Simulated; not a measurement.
# Ge2Pb2P4, r2SCAN with spin-orbit coupling: a self-consistent calculation at fixed positions

Program: an electronic-structure code (development build), plane waves with its own PAW datasets. The cell is a known structure type with other elements put in, then strained and with its atoms displaced. It was generated, and needn't be a real material.

## Input

Lengths are in Å, energies in eV and positions fractional. Keys for the starting density, mixing and convergence are left out.

```yaml
crystal:
  lattice:
    - [0.262902, 5.669444, 0.262407]
    - [6.094295, 0.262902, 0.097964]
    - [3.08207, 2.70761, -5.631986]
  atoms:
    - { symbol: Ge, position: [0.49355, 0.483757, 0.002778] }
    - { symbol: Ge, position: [0.244575, 0.738742, 0.506073] }
    - { symbol: Pb, position: [0.003057, 0.99034, 0.006537] }
    - { symbol: Pb, position: [0.746667, 0.254526, 0.507689] }
    - { symbol: P, position: [0.364189, 0.390219, 0.754612] }
    - { symbol: P, position: [0.608754, 0.137253, 0.242797] }
    - { symbol: P, position: [0.876471, 0.859482, 0.745228] }
    - { symbol: P, position: [0.159287, 0.602573, 0.254463] }
kpoints:
  mp_grid: { grid: [4, 4, 3], shift: [0.0, 0.0, 0.5] }
magnetization:
  noncollinear: true
  spin_orbit: true
scf:
  occupations: { method: fermi_dirac }
hamiltonian:
  pseudopotentials: { kind: paw_fr }
  xc: r2scan
basis:
  ecutwfc: 500
```

## Result

- Free energy: -35407.8018 eV per cell, -4425.9752 eV per atom (its zero depends on the PAW datasets)
- Energy extrapolated to zero smearing: -35407.7267 eV per cell
- Valence electrons: 76
- k-points at the start of the run: 26
- Spin: spinor wavefunctions, with every site's spin moment under 0.01 μB

Electrons near each atom are the smooth valence density's integral over a sphere (radii in Å: Ge 1.40, Pb 1.40, P 1.39). The spheres may overlap, only waves up to 11 Å⁻¹ are summed, and the values aren't ionic charges.

| Atom | Electrons |
|---|---|
| Ge 1 | 13.05 |
| Ge 2 | 12.96 |
| Pb 3 | 12.19 |
| Pb 4 | 12.21 |
| P 5 | 4.58 |
| P 6 | 4.54 |
| P 7 | 4.51 |
| P 8 | 4.54 |

Long-wave Fourier components of the smooth valence density, as its integral over the cell times exp(-iG·r), in electrons:

| h k l | d, Å | Re | Im |
|---|---|---|---|
| 0 0 1 | 5.792 | 0.08 | 0.33 |
| 0 1 0 | 5.439 | -3.15 | 0.28 |
| 0 1 1 | 5.322 | -0.78 | -2.12 |
| 1 0 0 | 5.255 | -1.47 | -2.67 |
| 1 0 1 | 4.901 | -2.23 | 1.31 |
| 1 1 1 | 4.324 | -0.04 | 0.94 |
| 1 -1 0 | 3.963 | 0.14 | -0.87 |
| 1 1 0 | 3.619 | 38.6 | 12.7 |
| 1 -1 -1 | 3.341 | 36.7 | -8.69 |
| 1 1 2 | 3.329 | 36.9 | -8.57 |
| 1 0 -1 | 3.326 | -1.84 | 0.86 |
| 0 1 -1 | 3.299 | -0.26 | -2.43 |
| 0 1 2 | 3.220 | -2.33 | 0.84 |
| 1 -1 1 | 3.204 | 36.0 | 5.59 |

This state isn't known to be the ground state.
